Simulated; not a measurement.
# Mn2Sb2S4Br2Se, r2SCAN: a self-consistent calculation at fixed positions

Program: an electronic-structure code (development build), plane waves with its own PAW datasets. The cell is a crystal's, with a point defect. It was generated, and needn't be a real material.

## Input

Lengths are in Å, energies in eV and positions fractional. Keys for the starting density, mixing and convergence are left out.

```yaml
crystal:
  lattice:
    - [-0.000744, 4.001472, 0.009137]
    - [6.606168, -2.001959, -0.098953]
    - [0.31724, -0.022771, -9.783281]
  atoms:
    - { symbol: Mn, position: [0.983793, 0.014097, 0.505562] }
    - { symbol: Sb, position: [0.308308, 0.59615, 0.819084] }
    - { symbol: Sb, position: [0.700589, 0.409005, 0.190487] }
    - { symbol: S, position: [0.935137, 0.844209, 0.769681] }
    - { symbol: S, position: [0.055259, 0.138, 0.238359] }
    - { symbol: Br, position: [0.38237, 0.724158, 0.441194] }
    - { symbol: Br, position: [0.624099, 0.266667, 0.574555] }
    - { symbol: S, position: [0.368518, 0.730272, 0.06235] }
    - { symbol: S, position: [0.634165, 0.28536, 0.965695] }
    - { symbol: Mn, position: [0.989662, 0.977097, 0.01164] }
    - { symbol: Se, position: [0.547305, 0.952602, 0.19495] }
kpoints:
  mp_grid: { grid: [5, 3, 2], shift: [0.0, 0.0, 0.5] }
magnetization:
  spin_polarized: false
scf:
  occupations: { method: gaussian, width: 0.0483 }
  lower_state_search: "off"
hamiltonian:
  pseudopotentials: { kind: paw }
  xc: r2scan
basis:
  ecutwfc: 500
```

## Result

- Free energy: -35488.2536 eV per cell, -3226.2049 eV per atom (its zero depends on the PAW datasets)
- Energy extrapolated to zero smearing: -35488.2442 eV per cell
- Valence electrons: 114
- k-points at the start of the run: 15
- Spin: not polarised

Electrons near each atom are the smooth valence density's integral over a sphere (radii in Å: Mn 1.40, Sb 1.40, S 1.32, Br 1.40, Se 1.40). The spheres may overlap, only waves up to 11 Å⁻¹ are summed, and the values aren't ionic charges.

| Atom | Electrons |
|---|---|
| Mn 1 | 13.86 |
| Sb 2 | 12.86 |
| Sb 3 | 13.01 |
| S 4 | 5.26 |
| S 5 | 5.57 |
| Br 6 | 6.05 |
| Br 7 | 6.05 |
| S 8 | 5.65 |
| S 9 | 5.29 |
| Mn 10 | 14.20 |
| Se 11 | 15.67 |

Long-wave Fourier components of the smooth valence density, as its integral over the cell times exp(-iG·r), in electrons:

| h k l | d, Å | Re | Im |
|---|---|---|---|
| 0 0 1 | 9.778 | 16.0 | -15.6 |
| 0 1 0 | 6.599 | 22.1 | 5.63 |
| 0 1 1 | 5.592 | -12.1 | -8.16 |
| 0 1 -1 | 5.355 | 5.47 | 17.5 |
| 0 0 2 | 4.889 | 4.06 | -11.9 |
| 0 1 2 | 4.019 | 10.9 | -13.0 |
| 0 1 -2 | 3.843 | 29.1 | 8.49 |
| 1 -1 0 | 3.829 | 4.82 | 8.05 |
| 1 0 0 | 3.829 | 0.59 | 6.27 |
| 1 -1 -1 | 3.588 | -0.18 | -10.1 |
| 1 0 1 | 3.577 | 9.54 | 10.7 |
| 1 0 -1 | 3.554 | -19.6 | -9.40 |
| 1 -1 1 | 3.544 | -8.59 | 8.12 |
| 0 2 0 | 3.300 | 24.2 | 7.40 |

This state isn't known to be the ground state.
